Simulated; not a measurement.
# F5AgSn, r2SCAN: a self-consistent calculation at fixed positions

Program: an electronic-structure code (development build), plane waves with its own PAW datasets. The cell is a crystal's, with a point defect. It was generated, and needn't be a real material.

## Input

Lengths are in Å, energies in eV and positions fractional. Keys for the starting density, mixing and convergence are left out.

```yaml
crystal:
  lattice:
    - [5.082194, 0.035023, -0.038031]
    - [-2.438868, 4.48493, -0.0133]
    - [0.012787, -2.718298, 5.101113]
  atoms:
    - { symbol: F, position: [0.232654, 0.839623, 0.728262] }
    - { symbol: F, position: [0.748813, 0.155203, 0.260247] }
    - { symbol: F, position: [0.435733, 0.562374, 0.280978] }
    - { symbol: F, position: [0.861359, 0.099591, 0.730434] }
    - { symbol: F, position: [0.138223, 0.872911, 0.276001] }
    - { symbol: Ag, position: [0.008074, 0.996248, 0.998646] }
    - { symbol: Sn, position: [0.518561, 0.017738, 0.524867] }
kpoints:
  mp_grid: { grid: [4, 5, 4], shift: [0.0, 0.5, 0.0] }
magnetization:
  spin_polarized: false
scf:
  occupations: { method: fermi_dirac }
  lower_state_search: "off"
hamiltonian:
  pseudopotentials: { kind: paw }
  xc: r2scan
basis:
  ecutwfc: 500
```

## Result

- Free energy: -17690.2907 eV per cell, -2527.1844 eV per atom (its zero depends on the PAW datasets)
- Energy extrapolated to zero smearing: -17690.2710 eV per cell
- Valence electrons: 68
- k-points at the start of the run: 42
- Spin: not polarised

Electrons near each atom are the smooth valence density's integral over a sphere (radii in Å: F 0.96, Ag 1.40, Sn 1.40). The spheres may overlap, only waves up to 11 Å⁻¹ are summed, and the values aren't ionic charges.

| Atom | Electrons |
|---|---|
| F 1 | 6.76 |
| F 2 | 6.70 |
| F 3 | 6.75 |
| F 4 | 6.80 |
| F 5 | 6.73 |
| Ag 6 | 18.07 |
| Sn 7 | 12.65 |

Long-wave Fourier components of the smooth valence density, as its integral over the cell times exp(-iG·r), in electrons:

| h k l | d, Å | Re | Im |
|---|---|---|---|
| 0 0 1 | 5.082 | 0.99 | -4.79 |
| 1 0 0 | 4.334 | 8.22 | -2.04 |
| 0 1 -1 | 4.257 | 4.35 | -7.61 |
| 1 -1 0 | 4.219 | -0.74 | 3.02 |
| 0 1 0 | 3.958 | 34.5 | 2.64 |
| 1 0 -1 | 3.811 | 23.1 | -5.65 |
| 1 -1 1 | 3.762 | 23.1 | -5.56 |
| 1 0 1 | 2.948 | 20.3 | 3.93 |
| 1 -1 -1 | 2.897 | 20.7 | 2.43 |
| 0 1 -2 | 2.840 | 11.8 | 1.29 |
| 1 1 -1 | 2.615 | 11.6 | 3.87 |
| 0 1 1 | 2.583 | 3.66 | 6.45 |
| 1 -2 1 | 2.549 | 5.14 | 2.41 |
| 0 0 2 | 2.541 | -6.00 | -0.30 |

This state isn't known to be the ground state.
